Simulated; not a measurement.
# Rb2F2O4S2MgZnAg2, PBE: a self-consistent calculation at fixed positions

Program: an electronic-structure code (development build), plane waves with its own PAW datasets. The cell is a stack of two films. It was generated, and needn't be a real material.

## Input

Lengths are in Å, energies in eV and positions fractional. Keys for the starting density, mixing and convergence are left out.

```yaml
crystal:
  lattice:
    - [4.754995, 0.003003, 0.129472]
    - [-0.003935, -6.369048, -0.111611]
    - [0.265408, 0.174623, 9.958589]
  atoms:
    - { symbol: Rb, position: [0.654743, 0.714845, 0.548653] }
    - { symbol: Rb, position: [0.591921, 0.222109, 0.151825] }
    - { symbol: F, position: [0.445698, 0.722633, 0.261103] }
    - { symbol: F, position: [0.80624, 0.22325, 0.432237] }
    - { symbol: O, position: [0.09135, 0.516762, 0.136767] }
    - { symbol: O, position: [0.159661, 0.013003, 0.558081] }
    - { symbol: O, position: [0.175146, 0.425004, 0.55952] }
    - { symbol: O, position: [0.088419, 0.927825, 0.1367] }
    - { symbol: S, position: [0.118408, 0.71965, 0.229493] }
    - { symbol: S, position: [0.125463, 0.216331, 0.465299] }
    - { symbol: Mg, position: [0.793978, 0.147241, 0.833504] }
    - { symbol: Zn, position: [0.801939, 0.646792, 0.836171] }
    - { symbol: Ag, position: [0.295817, 0.391014, 0.830846] }
    - { symbol: Ag, position: [0.300226, 0.894514, 0.829093] }
kpoints:
  mp_grid: { grid: [4, 3, 2], shift: [0.5, 0.5, 0.5] }
magnetization:
  spin_polarized: false
scf:
  occupations: { method: fermi_dirac }
  lower_state_search: "off"
hamiltonian:
  pseudopotentials: { kind: paw }
  xc: pbe
basis:
  ecutwfc: 420
```

## Result

- Free energy: -32647.1864 eV per cell, -2331.9419 eV per atom (its zero depends on the PAW datasets)
- Energy extrapolated to zero smearing: -32647.1373 eV per cell
- Valence electrons: 128
- k-points at the start of the run: 12
- Spin: not polarised

Electrons near each atom are the smooth valence density's integral over a sphere (radii in Å: Rb 1.40, F 0.96, O 0.95, S 1.32, Mg 1.40, Zn 1.40, Ag 1.40). The spheres may overlap, only waves up to 11 Å⁻¹ are summed, and the values aren't ionic charges.

| Atom | Electrons |
|---|---|
| Rb 1 | 7.47 |
| Rb 2 | 7.45 |
| F 3 | 6.79 |
| F 4 | 6.82 |
| O 5 | 5.74 |
| O 6 | 5.67 |
| O 7 | 5.68 |
| O 8 | 5.65 |
| S 9 | 7.21 |
| S 10 | 7.24 |
| Mg 11 | 8.83 |
| Zn 12 | 10.99 |
| Ag 13 | 17.93 |
| Ag 14 | 17.94 |

Long-wave Fourier components of the smooth valence density, as its integral over the cell times exp(-iG·r), in electrons:

| h k l | d, Å | Re | Im |
|---|---|---|---|
| 0 0 1 | 9.943 | 10.7 | 25.1 |
| 0 1 0 | 6.366 | -1.14 | 1.30 |
| 0 1 -1 | 5.449 | -3.35 | 5.51 |
| 0 1 1 | 5.278 | 0.57 | 4.97 |
| 0 0 2 | 4.972 | -19.2 | 22.3 |
| 1 0 0 | 4.750 | 3.79 | -21.3 |
| 1 0 1 | 4.379 | 4.36 | -10.0 |
| 1 0 -1 | 4.199 | -12.5 | -2.47 |
| 0 1 -2 | 3.987 | -1.66 | -12.7 |
| 0 1 2 | 3.853 | 5.86 | -12.3 |
| 1 1 0 | 3.807 | 3.86 | -4.42 |
| 1 -1 0 | 3.807 | -2.73 | 3.94 |
| 1 -1 1 | 3.634 | -7.01 | 0.17 |
| 1 1 1 | 3.582 | 6.16 | 0.83 |

This state isn't known to be the ground state.
